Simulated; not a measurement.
# Cs2Tb2Zn2Si6, PBE: a self-consistent calculation at fixed positions

Program: an electronic-structure code (development build), plane waves with its own PAW datasets. The cell is a known structure type with other elements put in, then strained and with its atoms displaced. It was generated, and needn't be a real material.

## Input

Lengths are in Å, energies in eV and positions fractional. Keys for the starting density, mixing and convergence are left out.

```yaml
crystal:
  lattice:
    - [3.964448, -0.00154, -1.2e-05]
    - [1.985174, -7.385585, 0.047261]
    - [3.1e-05, 0.065267, -10.000614]
  atoms:
    - { symbol: Cs, position: [0.745707, 0.508846, 0.746712] }
    - { symbol: Cs, position: [0.310985, 0.486443, 0.249193] }
    - { symbol: Tb, position: [0.97639, 0.986927, 0.009112] }
    - { symbol: Tb, position: [0.987771, 0.981882, 0.508313] }
    - { symbol: Zn, position: [0.432861, 0.047981, 0.76796] }
    - { symbol: Zn, position: [0.572689, 0.91151, 0.223159] }
    - { symbol: Si, position: [0.352811, 0.265024, 0.945501] }
    - { symbol: Si, position: [0.573427, 0.780817, 0.447083] }
    - { symbol: Si, position: [0.624383, 0.779601, 0.043995] }
    - { symbol: Si, position: [0.419731, 0.216725, 0.560022] }
    - { symbol: Si, position: [0.052012, 0.911707, 0.737] }
    - { symbol: Si, position: [0.977025, 0.09764, 0.263384] }
kpoints:
  mp_grid: { grid: [5, 3, 2], shift: [0.5, 0.5, 0.5] }
magnetization:
  spin_polarized: false
scf:
  occupations: { method: fermi_dirac }
  lower_state_search: "off"
hamiltonian:
  pseudopotentials: { kind: paw }
  xc: pbe
basis:
  ecutwfc: 420
```

## Result

- Free energy: -41664.4626 eV per cell, -3472.0386 eV per atom (its zero depends on the PAW datasets)
- Energy extrapolated to zero smearing: -41663.7681 eV per cell
- Valence electrons: 104
- k-points at the start of the run: 15
- Spin: not polarised

Electrons near each atom are the smooth valence density's integral over a sphere (radii in Å: Cs 1.40, Tb 1.40, Zn 1.40, Si 1.40). The spheres may overlap, only waves up to 11 Å⁻¹ are summed, and the values aren't ionic charges.

| Atom | Electrons |
|---|---|
| Cs 1 | 6.72 |
| Cs 2 | 6.73 |
| Tb 3 | 17.27 |
| Tb 4 | 17.50 |
| Zn 5 | 11.82 |
| Zn 6 | 11.85 |
| Si 7 | 3.03 |
| Si 8 | 3.29 |
| Si 9 | 3.66 |
| Si 10 | 3.14 |
| Si 11 | 3.73 |
| Si 12 | 3.29 |

Long-wave Fourier components of the smooth valence density, as its integral over the cell times exp(-iG·r), in electrons:

| h k l | d, Å | Re | Im |
|---|---|---|---|
| 0 0 1 | 10.000 | 2.61 | 0.39 |
| 0 1 0 | 7.384 | 47.1 | 5.59 |
| 0 1 -1 | 5.977 | -6.84 | -0.92 |
| 0 1 1 | 5.904 | 9.93 | 1.05 |
| 0 0 2 | 5.000 | 2.47 | -4.76 |
| 0 1 -2 | 4.165 | 15.7 | 5.28 |
| 0 1 2 | 4.116 | 21.2 | -2.66 |
| 1 1 0 | 3.830 | 7.47 | 3.20 |
| 1 0 0 | 3.828 | 6.31 | 3.15 |
| 0 2 0 | 3.692 | 41.3 | 9.47 |
| 1 1 -1 | 3.580 | -9.23 | 1.96 |
| 1 0 1 | 3.579 | -0.16 | 2.10 |
| 1 1 1 | 3.572 | 2.18 | -0.74 |
| 1 0 -1 | 3.571 | -4.06 | 0.03 |

This state isn't known to be the ground state.
